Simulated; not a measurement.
# N5Ta4, PBE: a self-consistent calculation at fixed positions

Program: an electronic-structure code (development build), plane waves with its own PAW datasets. The cell is a known structure type with other elements put in, at an estimated volume. It was generated, and needn't be a real material.

## Input

Lengths are in Å, energies in eV and positions fractional. Keys for the starting density, mixing and convergence are left out.

```yaml
crystal:
  lattice:
    - [0.0, 0.0, 4.351287]
    - [3.479106, -3.479106, 2.175643]
    - [3.479106, 3.479106, -2.175643]
  atoms:
    - { symbol: "N", position: [0.5, 0.0, 0.0] }
    - { symbol: "N", position: [0.3, 0.8, 0.4] }
    - { symbol: "N", position: [0.1, 0.6, 0.8] }
    - { symbol: "N", position: [0.7, 0.2, 0.6] }
    - { symbol: "N", position: [0.9, 0.4, 0.2] }
    - { symbol: Ta, position: [0.2, 0.2, 0.6] }
    - { symbol: Ta, position: [0.4, 0.4, 0.2] }
    - { symbol: Ta, position: [0.8, 0.8, 0.4] }
    - { symbol: Ta, position: [0.6, 0.6, 0.8] }
kpoints:
  mp_grid: { grid: [5, 4, 4], shift: [0.5, 0.5, 0.5] }
magnetization:
  spin_polarized: false
scf:
  occupations: { method: fermi_dirac }
  lower_state_search: "off"
hamiltonian:
  pseudopotentials: { kind: paw }
  xc: pbe
basis:
  ecutwfc: 420
```

## Result

- Free energy: -41658.1177 eV per cell, -4628.6797 eV per atom (its zero depends on the PAW datasets)
- Energy extrapolated to zero smearing: -41658.0590 eV per cell
- Valence electrons: 77
- k-points at the start of the run: 40
- Spin: not polarised

Electrons near each atom are the smooth valence density's integral over a sphere (radii in Å: N 1.02, Ta 1.40). The spheres may overlap, only waves up to 11 Å⁻¹ are summed, and the values aren't ionic charges.

| Atom | Electrons |
|---|---|
| N 1 | 4.89 |
| N 2 | 5.04 |
| N 3 | 5.04 |
| N 4 | 5.04 |
| N 5 | 5.04 |
| Ta 6 | 11.50 |
| Ta 7 | 11.50 |
| Ta 8 | 11.50 |
| Ta 9 | 11.50 |

Long-wave Fourier components of the smooth valence density, as its integral over the cell times exp(-iG·r), in electrons:

| h k l | d, Å | Re | Im |
|---|---|---|---|
| 0 0 1 | 4.920 | -9.60 | 0.00 |
| 0 1 0 | 4.920 | -9.60 | 0.00 |
| 1 1 -1 | 3.689 | -7.93 | 0.00 |
| 1 0 0 | 3.689 | -7.93 | 0.00 |
| 1 0 -1 | 3.689 | -7.93 | 0.00 |
| 1 1 0 | 3.689 | -7.93 | 0.00 |
| 0 1 -1 | 3.479 | -7.48 | 0.00 |
| 0 1 1 | 3.479 | -7.48 | 0.00 |
| 1 0 -2 | 2.531 | 6.36 | 0.00 |
| 1 1 -2 | 2.531 | -5.15 | 0.00 |
| 1 2 -1 | 2.531 | 6.36 | 0.00 |
| 1 0 1 | 2.531 | -5.15 | 0.00 |
| 1 1 1 | 2.531 | 6.36 | 0.00 |
| 1 2 0 | 2.531 | -5.15 | 0.00 |

This state isn't known to be the ground state.
